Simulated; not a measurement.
# WBa2ZnSe6, HSE06: a self-consistent calculation at fixed positions

Program: an electronic-structure code (development build), plane waves with its own PAW datasets. The cell is a known structure type with other elements put in, at an estimated volume. It was generated, and needn't be a real material.

## Input

Lengths are in Å, energies in eV and positions fractional. Keys for the starting density, mixing and convergence are left out.

```yaml
crystal:
  lattice:
    - [0.0, 4.943778, 4.943778]
    - [4.943778, 0.0, 4.943778]
    - [4.943778, 4.943778, 0.0]
  atoms:
    - { symbol: W, position: [0.0, 0.0, 0.0] }
    - { symbol: Ba, position: [0.25, 0.25, 0.25] }
    - { symbol: Ba, position: [0.75, 0.75, 0.75] }
    - { symbol: Zn, position: [0.5, 0.5, 0.5] }
    - { symbol: Se, position: [0.776, 0.224, 0.224] }
    - { symbol: Se, position: [0.224, 0.776, 0.224] }
    - { symbol: Se, position: [0.224, 0.776, 0.776] }
    - { symbol: Se, position: [0.776, 0.224, 0.776] }
    - { symbol: Se, position: [0.224, 0.224, 0.776] }
    - { symbol: Se, position: [0.776, 0.776, 0.224] }
kpoints:
  mp_grid: { grid: [2, 2, 2], shift: [0, 0, 0] }
magnetization:
  spin_polarized: false
scf:
  occupations: { method: gaussian, width: 0.0398 }
hamiltonian:
  pseudopotentials: { kind: paw }
  xc: hse06
basis:
  ecutwfc: 420
```

## Result

The hybrid ran on the mesh above. Its free energy and density were then corrected to a 3×3×3 mesh, by adding the change that a PBE run showed between the two meshes.

- Free energy: -58439.7854 eV per cell, -5843.9785 eV per atom (its zero depends on the PAW datasets)
- Valence electrons: 142
- k-points at the start of the run: 3
- Spin: not polarised

Electrons near each atom are the smooth valence density's integral over a sphere (radii in Å: W 1.40, Ba 1.40, Zn 1.40, Se 1.40). The spheres may overlap, only waves up to 11 Å⁻¹ are summed, and the values aren't ionic charges.

| Atom | Electrons |
|---|---|
| W 1 | 13.66 |
| Ba 2 | 7.30 |
| Ba 3 | 7.30 |
| Zn 4 | 10.81 |
| Se 5 | 15.49 |
| Se 6 | 15.49 |
| Se 7 | 15.49 |
| Se 8 | 15.49 |
| Se 9 | 15.49 |
| Se 10 | 15.49 |

Long-wave Fourier components of the smooth valence density, as its integral over the cell times exp(-iG·r), in electrons:

| h k l | d, Å | Re | Im |
|---|---|---|---|
| 0 0 1 | 5.709 | 14.7 | 0.00 |
| 0 1 0 | 5.709 | 14.7 | 0.00 |
| 1 0 0 | 5.709 | 14.7 | 0.00 |
| 1 1 1 | 5.709 | 14.7 | 0.00 |
| 0 1 1 | 4.944 | 37.1 | 0.00 |
| 1 0 1 | 4.944 | 37.1 | 0.00 |
| 1 1 0 | 4.944 | 37.1 | 0.00 |
| 0 1 -1 | 3.496 | 4.59 | 0.00 |
| 1 0 -1 | 3.496 | 4.59 | 0.00 |
| 1 1 2 | 3.496 | 4.59 | 0.00 |
| 1 2 1 | 3.496 | 4.59 | 0.00 |
| 1 -1 0 | 3.496 | 4.59 | 0.00 |
| 2 1 1 | 3.496 | 4.59 | 0.00 |
| 0 1 2 | 2.981 | -4.21 | 0.00 |

This state isn't known to be the ground state.
